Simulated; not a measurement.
# Pd3Yb3Mg3, PBE +U: a self-consistent calculation at fixed positions

Program: an electronic-structure code (development build), plane waves with its own PAW datasets. The cell is a known structure type with other elements put in, at an estimated volume. It was generated, and needn't be a real material.

## Input

Lengths are in Å, energies in eV and positions fractional. Keys for the starting density, mixing and convergence are left out.

```yaml
crystal:
  lattice:
    - [7.36163578, 0.0, 0.0]
    - [-3.68081738, 6.37536714, 0.0]
    - [0.0, 0.0, 3.9659203]
  atoms:
    - { symbol: Pd, position: [0.3333, 0.6667, 0.5] }
    - { symbol: Pd, position: [0.6667, 0.3333, 0.5] }
    - { symbol: Yb, position: [0.41365, 0.0, 0.0] }
    - { symbol: Yb, position: [0.58635, 0.58635, 0.0] }
    - { symbol: Yb, position: [0.0, 0.41365, 0.0] }
    - { symbol: Pd, position: [0.0, 0.0, 0.0] }
    - { symbol: Mg, position: [0.7574, 0.0, 0.5] }
    - { symbol: Mg, position: [0.2426, 0.2426, 0.5] }
    - { symbol: Mg, position: [0.0, 0.7574, 0.5] }
kpoints:
  mp_grid: { grid: [3, 3, 5], shift: [0.0, 0.0, 0.0] }
magnetization:
  spin_polarized: true
scf:
  occupations: { method: gaussian, width: 0.0871 }
hamiltonian:
  pseudopotentials: { kind: paw }
  xc: pbe
  hubbard:
    projectors: all-electron-ortho-atomic
    sites: [{ species: Yb, l: f, u_eff: 5.97 }]
basis:
  ecutwfc: 420
```

## Result

- Free energy: -68079.2486 eV per cell, -7564.3610 eV per atom (its zero depends on the PAW datasets)
- Energy extrapolated to zero smearing: -68079.2443 eV per cell
- Valence electrons: 156
- k-points at the start of the run: 12
- Spin: collinear, with every site's spin moment under 0.01 μB

Electrons near each atom are the smooth valence density's integral over a sphere (radii in Å: Pd 1.40, Yb 1.40, Mg 1.40). The spheres may overlap, only waves up to 11 Å⁻¹ are summed, and the values aren't ionic charges.

| Atom | Electrons |
|---|---|
| Pd 1 | 17.35 |
| Pd 2 | 17.35 |
| Yb 3 | 22.21 |
| Yb 4 | 22.21 |
| Yb 5 | 22.21 |
| Pd 6 | 17.44 |
| Mg 7 | 9.11 |
| Mg 8 | 9.11 |
| Mg 9 | 9.11 |

Long-wave Fourier components of the smooth valence density, as the integral over the cell of the density times exp(-iG·r), in electrons:

| h k l | d, Å | Re | Im |
|---|---|---|---|
| 1 0 0 | 6.375 | -5.59 | 0.00 |
| 0 1 0 | 6.375 | -5.59 | 0.00 |
| 1 -1 0 | 6.375 | -5.61 | 0.00 |
| 0 0 1 | 3.966 | 19.0 | 0.00 |
| 1 1 0 | 3.681 | 10.4 | -20.4 |
| 2 -1 0 | 3.681 | 10.4 | 20.4 |
| 1 -2 0 | 3.681 | 10.4 | -20.4 |
| 0 1 1 | 3.368 | 4.72 | 0.00 |
| 0 1 -1 | 3.368 | 4.72 | 0.00 |
| 1 0 1 | 3.368 | 4.72 | 0.00 |
| 1 0 -1 | 3.368 | 4.72 | 0.00 |
| 1 -1 1 | 3.368 | 4.74 | 0.00 |
| 1 -1 -1 | 3.368 | 4.74 | 0.00 |
| 2 0 0 | 3.188 | 25.9 | 0.00 |

This state isn't known to be the ground state.
